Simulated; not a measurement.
# Zn, a composed functional: a self-consistent calculation at fixed positions

Program: an electronic-structure code (development build), plane waves with its own PAW datasets. The cell is a known structure type with other elements put in, at an estimated volume. It was generated, and needn't be a real material.

## Input

Lengths are in Å, energies in eV and positions fractional. Keys for the starting density, mixing and convergence are left out.

```yaml
crystal:
  lattice:
    - [-1.62332, 1.62332, 1.62332]
    - [1.62332, -1.62332, 1.62332]
    - [1.62332, 1.62332, -1.62332]
  atoms:
    - { symbol: Zn, position: [0.0, 0.0, 0.0] }
kpoints:
  mp_grid: { grid: [8, 8, 8], shift: [0.0, 0.0, 0.0] }
magnetization:
  spin_polarized: false
scf:
  occupations: { method: fermi_dirac }
  lower_state_search: "off"
hamiltonian:
  pseudopotentials: { kind: paw }
  xc:
    exchange: { pbe: { weight: 1.0, kappa: 1.086, mu: 0.1998 } }
    correlation: pbesol
basis:
  ecutwfc: 420
```

## Result

- Free energy: -3318.1351 eV per cell, -3318.1351 eV per atom (its zero depends on the PAW datasets)
- Energy extrapolated to zero smearing: -3318.1268 eV per cell
- Valence electrons: 12
- k-points at the start of the run: 29
- Spin: not polarised

Electrons near each atom are the smooth valence density's integral over a sphere (radii in Å: Zn 1.40). The spheres may overlap, only waves up to 11 Å⁻¹ are summed, and the values aren't ionic charges.

| Atom | Electrons |
|---|---|
| Zn 1 | 11.09 |

Long-wave Fourier components of the smooth valence density, as its integral over the cell times exp(-iG·r), in electrons:

| h k l | d, Å | Re | Im |
|---|---|---|---|
| 0 0 1 | 2.296 | 7.07 | 0.00 |
| 0 1 0 | 2.296 | 7.07 | 0.00 |
| 0 1 -1 | 2.296 | 7.07 | 0.00 |
| 1 0 0 | 2.296 | 7.07 | 0.00 |
| 1 0 -1 | 2.296 | 7.07 | 0.00 |
| 1 -1 0 | 2.296 | 7.07 | 0.00 |
| 1 1 -1 | 1.623 | 5.29 | 0.00 |
| 1 -1 1 | 1.623 | 5.29 | 0.00 |
| 1 -1 -1 | 1.623 | 5.29 | 0.00 |
| 0 1 1 | 1.325 | 4.19 | 0.00 |
| 0 1 -2 | 1.325 | 4.19 | 0.00 |
| 0 2 -1 | 1.325 | 4.19 | 0.00 |
| 1 0 1 | 1.325 | 4.19 | 0.00 |
| 1 0 -2 | 1.325 | 4.19 | 0.00 |

This state isn't known to be the ground state.
